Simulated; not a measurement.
# Ga2F5, RPBE: a self-consistent calculation at fixed positions

Program: an electronic-structure code (development build), plane waves with its own PAW datasets. The cell is a crystal's, with a point defect. It was generated, and needn't be a real material.

## Input

Lengths are in Å, energies in eV and positions fractional. Keys for the starting density, mixing and convergence are left out.

```yaml
crystal:
  lattice:
    - [4.992917, -0.006149, -0.009655]
    - [-2.501784, 4.374826, 0.004945]
    - [-2.506574, 1.460443, 4.356403]
  atoms:
    - { symbol: Ga, position: [0.009329, 0.005945, 0.968897] }
    - { symbol: Ga, position: [0.52761, 0.518546, 0.492733] }
    - { symbol: F, position: [0.126973, 0.62963, 0.24977] }
    - { symbol: F, position: [0.707016, 0.816908, 0.252236] }
    - { symbol: F, position: [0.875362, 0.3241, 0.785878] }
    - { symbol: F, position: [0.613616, 0.748051, 0.724935] }
    - { symbol: F, position: [0.263808, 0.14423, 0.766315] }
kpoints:
  mp_grid: { grid: [5, 4, 4], shift: [0.5, 0.5, 0.5] }
magnetization:
  spin_polarized: false
scf:
  occupations: { method: fermi_dirac }
  lower_state_search: "off"
hamiltonian:
  pseudopotentials: { kind: paw }
  xc: rpbe
basis:
  ecutwfc: 420
```

## Result

- Free energy: -11629.2866 eV per cell, -1661.3267 eV per atom (its zero depends on the PAW datasets)
- Energy extrapolated to zero smearing: -11629.2639 eV per cell
- Valence electrons: 61
- k-points at the start of the run: 40
- Spin: not polarised

Electrons near each atom are the smooth valence density's integral over a sphere (radii in Å: Ga 1.40, F 0.96). The spheres may overlap, only waves up to 11 Å⁻¹ are summed, and the values aren't ionic charges.

| Atom | Electrons |
|---|---|
| Ga 1 | 13.57 |
| Ga 2 | 13.69 |
| F 3 | 6.74 |
| F 4 | 6.88 |
| F 5 | 6.83 |
| F 6 | 6.78 |
| F 7 | 6.83 |

Long-wave Fourier components of the smooth valence density, as its integral over the cell times exp(-iG·r), in electrons:

| h k l | d, Å | Re | Im |
|---|---|---|---|
| 0 0 1 | 4.351 | 0.78 | 7.47 |
| 0 1 0 | 4.145 | -0.71 | 6.74 |
| 1 -1 -1 | 4.123 | -3.31 | -6.16 |
| 1 0 0 | 4.107 | 1.96 | 4.87 |
| 0 1 1 | 3.632 | 32.7 | 0.82 |
| 1 0 -1 | 3.615 | 21.0 | -1.49 |
| 1 -1 0 | 3.609 | 20.6 | 5.19 |
| 0 1 -1 | 2.615 | 4.41 | -7.80 |
| 1 -1 -2 | 2.613 | 13.4 | -7.18 |
| 1 0 1 | 2.602 | 17.4 | -3.15 |
| 1 -2 -1 | 2.520 | 7.47 | -3.21 |
| 1 1 0 | 2.514 | 5.50 | -8.63 |
| 2 -1 -1 | 2.496 | 2.88 | -0.03 |
| 0 1 2 | 2.242 | 3.69 | -2.01 |

This state isn't known to be the ground state.
